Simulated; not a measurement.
# Hf2S4K4, PBE: a self-consistent calculation at fixed positions

Program: an electronic-structure code (development build), plane waves with its own PAW datasets. The cell is a known structure type with other elements put in, at an estimated volume. It was generated, and needn't be a real material.

## Input

Lengths are in Å, energies in eV and positions fractional. Keys for the starting density, mixing and convergence are left out.

```yaml
crystal:
  lattice:
    - [0.0, 0.0, 6.302831]
    - [7.457465, 0.0, 0.0]
    - [3.728733, 6.771072, -3.151415]
  atoms:
    - { symbol: Hf, position: [0.25, 0.0, 0.0] }
    - { symbol: Hf, position: [0.75, 0.0, 0.0] }
    - { symbol: S, position: [0.9047, 0.2732, 0.8094] }
    - { symbol: S, position: [0.0953, 0.7268, 0.1906] }
    - { symbol: S, position: [0.5953, 0.0826, 0.1906] }
    - { symbol: S, position: [0.4047, 0.9174, 0.8094] }
    - { symbol: K, position: [0.1504, 0.1924, 0.3008] }
    - { symbol: K, position: [0.8496, 0.8076, 0.6992] }
    - { symbol: K, position: [0.3496, 0.4932, 0.6992] }
    - { symbol: K, position: [0.6504, 0.5068, 0.3008] }
kpoints:
  mp_grid: { grid: [3, 3, 3], shift: [0.0, 0.0, 0.5] }
magnetization:
  spin_polarized: false
scf:
  occupations: { method: fermi_dirac, width: 0.0941 }
  lower_state_search: "off"
hamiltonian:
  pseudopotentials: { kind: paw }
  xc: pbe
basis:
  ecutwfc: 420
```

## Result

- Free energy: -41211.7654 eV per cell, -4121.1765 eV per atom (its zero depends on the PAW datasets)
- Energy extrapolated to zero smearing: -41211.6839 eV per cell
- Valence electrons: 112
- k-points at the start of the run: 8
- Spin: not polarised

Electrons near each atom are the smooth valence density's integral over a sphere (radii in Å: Hf 1.40, S 1.32, K 1.40). The spheres may overlap, only waves up to 11 Å⁻¹ are summed, and the values aren't ionic charges.

| Atom | Electrons |
|---|---|
| Hf 1 | 24.32 |
| Hf 2 | 24.32 |
| S 3 | 5.45 |
| S 4 | 5.45 |
| S 5 | 5.45 |
| S 6 | 5.45 |
| K 7 | 7.82 |
| K 8 | 7.82 |
| K 9 | 7.82 |
| K 10 | 7.82 |

Long-wave Fourier components of the smooth valence density, as its integral over the cell times exp(-iG·r), in electrons:

| h k l | d, Å | Re | Im |
|---|---|---|---|
| 0 0 1 | 6.771 | 45.4 | 0.00 |
| 0 1 0 | 6.532 | 44.8 | 0.00 |
| 0 1 1 | 6.532 | 44.8 | 0.00 |
| 1 1 1 | 3.923 | -6.60 | 0.00 |
| 1 -1 -2 | 3.923 | -6.60 | 0.00 |
| 1 1 -1 | 3.923 | 6.60 | 0.00 |
| 1 -1 0 | 3.923 | 6.60 | 0.00 |
| 0 1 2 | 3.862 | 51.2 | 0.00 |
| 0 1 -1 | 3.862 | 51.2 | 0.00 |
| 0 2 1 | 3.729 | 20.9 | 0.00 |
| 0 0 2 | 3.385 | 10.1 | 0.00 |
| 0 2 0 | 3.266 | 36.6 | 0.00 |
| 0 2 2 | 3.266 | 36.6 | 0.00 |
| 2 0 -1 | 3.151 | -3.18 | 0.00 |

This state isn't known to be the ground state.
